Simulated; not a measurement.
# Sb2CaC2O8, a composed functional: a self-consistent calculation at fixed positions

Program: an electronic-structure code (development build), plane waves with its own PAW datasets. The cell is a known structure type with other elements put in, at an estimated volume. It was generated, and needn't be a real material.

## Input

Lengths are in Å, energies in eV and positions fractional. Keys for the starting density, mixing and convergence are left out.

```yaml
crystal:
  lattice:
    - [0.0, 3.685759, 0.0]
    - [3.684489, 0.0, 0.0]
    - [1.842245, 1.842879, -10.608447]
  atoms:
    - { symbol: Sb, position: [0.69085, 0.69085, 0.6183] }
    - { symbol: Sb, position: [0.30915, 0.30915, 0.3817] }
    - { symbol: Ca, position: [0.5, 0.5, 0.0] }
    - { symbol: C, position: [0.9107, 0.9107, 0.1786] }
    - { symbol: C, position: [0.0893, 0.0893, 0.8214] }
    - { symbol: O, position: [0.2558, 0.7558, 0.4884] }
    - { symbol: O, position: [0.7442, 0.2442, 0.5116] }
    - { symbol: O, position: [0.6449, 0.9379, 0.1242] }
    - { symbol: O, position: [0.2309, 0.9379, 0.1242] }
    - { symbol: O, position: [0.3551, 0.0621, 0.8758] }
    - { symbol: O, position: [0.7691, 0.0621, 0.8758] }
    - { symbol: O, position: [0.8498, 0.8498, 0.3004] }
    - { symbol: O, position: [0.1502, 0.1502, 0.6996] }
kpoints:
  mp_grid: { grid: [5, 5, 2], shift: [0.5, 0.5, 0.5] }
magnetization:
  spin_polarized: false
scf:
  occupations: { method: fermi_dirac }
  lower_state_search: "off"
hamiltonian:
  pseudopotentials: { kind: paw }
  xc:
    exchange: { pbe: { weight: 1.0, kappa: 1.183, mu: 0.1764 } }
    correlation: lyp
total_charge: 1
basis:
  ecutwfc: 420
```

## Result

- Free energy: -19723.4656 eV per cell, -1517.1897 eV per atom (its zero depends on the PAW datasets)
- Energy extrapolated to zero smearing: -19723.4192 eV per cell
- Valence electrons: 95
- k-points at the start of the run: 25
- Spin: not polarised

Electrons near each atom are the smooth valence density's integral over a sphere (radii in Å: Sb 1.40, Ca 1.40, C 1.06, O 0.95). The spheres may overlap, only waves up to 11 Å⁻¹ are summed, and the values aren't ionic charges.

| Atom | Electrons |
|---|---|
| Sb 1 | 12.85 |
| Sb 2 | 12.85 |
| Ca 3 | 8.55 |
| C 4 | 6.48 |
| C 5 | 6.48 |
| O 6 | 5.69 |
| O 7 | 5.69 |
| O 8 | 6.18 |
| O 9 | 6.18 |
| O 10 | 6.18 |
| O 11 | 6.18 |
| O 12 | 5.93 |
| O 13 | 5.93 |

Long-wave Fourier components of the smooth valence density, as its integral over the cell times exp(-iG·r), in electrons:

| h k l | d, Å | Re | Im |
|---|---|---|---|
| 0 0 1 | 10.608 | -6.97 | 0.00 |
| 0 0 2 | 5.304 | 8.22 | 0.00 |
| 1 0 0 | 3.631 | -9.05 | 0.00 |
| 1 0 1 | 3.631 | -9.05 | 0.00 |
| 0 1 1 | 3.630 | 14.9 | 0.00 |
| 0 1 0 | 3.630 | 14.9 | 0.00 |
| 0 0 3 | 3.536 | -0.90 | 0.00 |
| 1 0 -1 | 3.268 | 0.47 | 0.00 |
| 1 0 2 | 3.268 | 0.47 | 0.00 |
| 0 1 2 | 3.268 | 7.74 | 0.00 |
| 0 1 -1 | 3.268 | 7.74 | 0.00 |
| 1 0 3 | 2.783 | -24.5 | 0.00 |
| 1 0 -2 | 2.783 | -24.5 | 0.00 |
| 0 1 3 | 2.782 | -29.1 | 0.00 |

This state isn't known to be the ground state.
